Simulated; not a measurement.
# W4Te8, r2SCAN: a self-consistent calculation at fixed positions

Program: an electronic-structure code (development build), plane waves with its own PAW datasets. The cell matches entry 2310355 of the Crystallography Open Database, at 1.004 times its volume per atom.

## Input

Lengths are in Å, energies in eV and positions fractional. Keys for the starting density, mixing and convergence are left out.

```yaml
crystal:
  lattice:
    - [6.290122, 0.0, 0.0]
    - [0.0, 3.50052, 0.0]
    - [0.0, 0.0, 14.088192]
  atoms:
    - { symbol: W, position: [0.5414, 0.0, 0.9851] }
    - { symbol: W, position: [0.4586, 0.5, 0.4851] }
    - { symbol: W, position: [0.9005, 0.5, 0.0] }
    - { symbol: W, position: [0.0995, 0.0, 0.5] }
    - { symbol: Te, position: [0.2941, 0.5, 0.0965] }
    - { symbol: Te, position: [0.7059, 0.0, 0.5965] }
    - { symbol: Te, position: [0.3559, 0.0, 0.3449] }
    - { symbol: Te, position: [0.6441, 0.5, 0.8449] }
    - { symbol: Te, position: [0.8517, 0.5, 0.3893] }
    - { symbol: Te, position: [0.1483, 0.0, 0.8893] }
    - { symbol: Te, position: [0.8002, 0.0, 0.14] }
    - { symbol: Te, position: [0.1998, 0.5, 0.64] }
kpoints:
  mp_grid: { grid: [3, 5, 2], shift: [0.5, 0.5, 0.5] }
magnetization:
  spin_polarized: false
scf:
  occupations: { method: fermi_dirac }
  lower_state_search: "off"
hamiltonian:
  pseudopotentials: { kind: paw }
  xc: r2scan
basis:
  ecutwfc: 500
```

## Result

- Free energy: -97549.0826 eV per cell, -8129.0902 eV per atom (its zero depends on the PAW datasets)
- Energy extrapolated to zero smearing: -97549.0481 eV per cell
- Valence electrons: 184
- k-points at the start of the run: 6
- Spin: not polarised

Electrons near each atom are the smooth valence density's integral over a sphere (radii in Å: W 1.40, Te 1.40). The spheres may overlap, only waves up to 11 Å⁻¹ are summed, and the values aren't ionic charges.

| Atom | Electrons |
|---|---|
| W 1 | 12.46 |
| W 2 | 12.46 |
| W 3 | 12.47 |
| W 4 | 12.47 |
| Te 5 | 14.18 |
| Te 6 | 14.18 |
| Te 7 | 14.24 |
| Te 8 | 14.24 |
| Te 9 | 14.19 |
| Te 10 | 14.19 |
| Te 11 | 14.24 |
| Te 12 | 14.24 |

Long-wave Fourier components of the smooth valence density, as its integral over the cell times exp(-iG·r), in electrons:

| h k l | d, Å | Re | Im |
|---|---|---|---|
| 0 0 2 | 7.044 | 47.9 | 4.41 |
| 1 0 0 | 6.290 | -3.25 | 0.00 |
| 1 0 1 | 5.744 | 0.72 | 9.70 |
| 1 0 -1 | 5.744 | -0.72 | 9.70 |
| 1 0 2 | 4.692 | 1.56 | -4.62 |
| 1 0 -2 | 4.692 | 1.56 | 4.62 |
| 1 0 3 | 3.763 | -0.10 | -6.25 |
| 1 0 -3 | 3.763 | 0.10 | -6.25 |
| 0 0 4 | 3.522 | -37.9 | -6.96 |
| 0 1 1 | 3.397 | 0.37 | -6.38 |
| 0 1 -1 | 3.397 | 0.37 | 6.38 |
| 2 0 0 | 3.145 | -24.5 | 0.00 |
| 1 0 4 | 3.073 | -4.94 | 12.3 |
| 1 0 -4 | 3.073 | -4.94 | -12.3 |

This state isn't known to be the ground state.
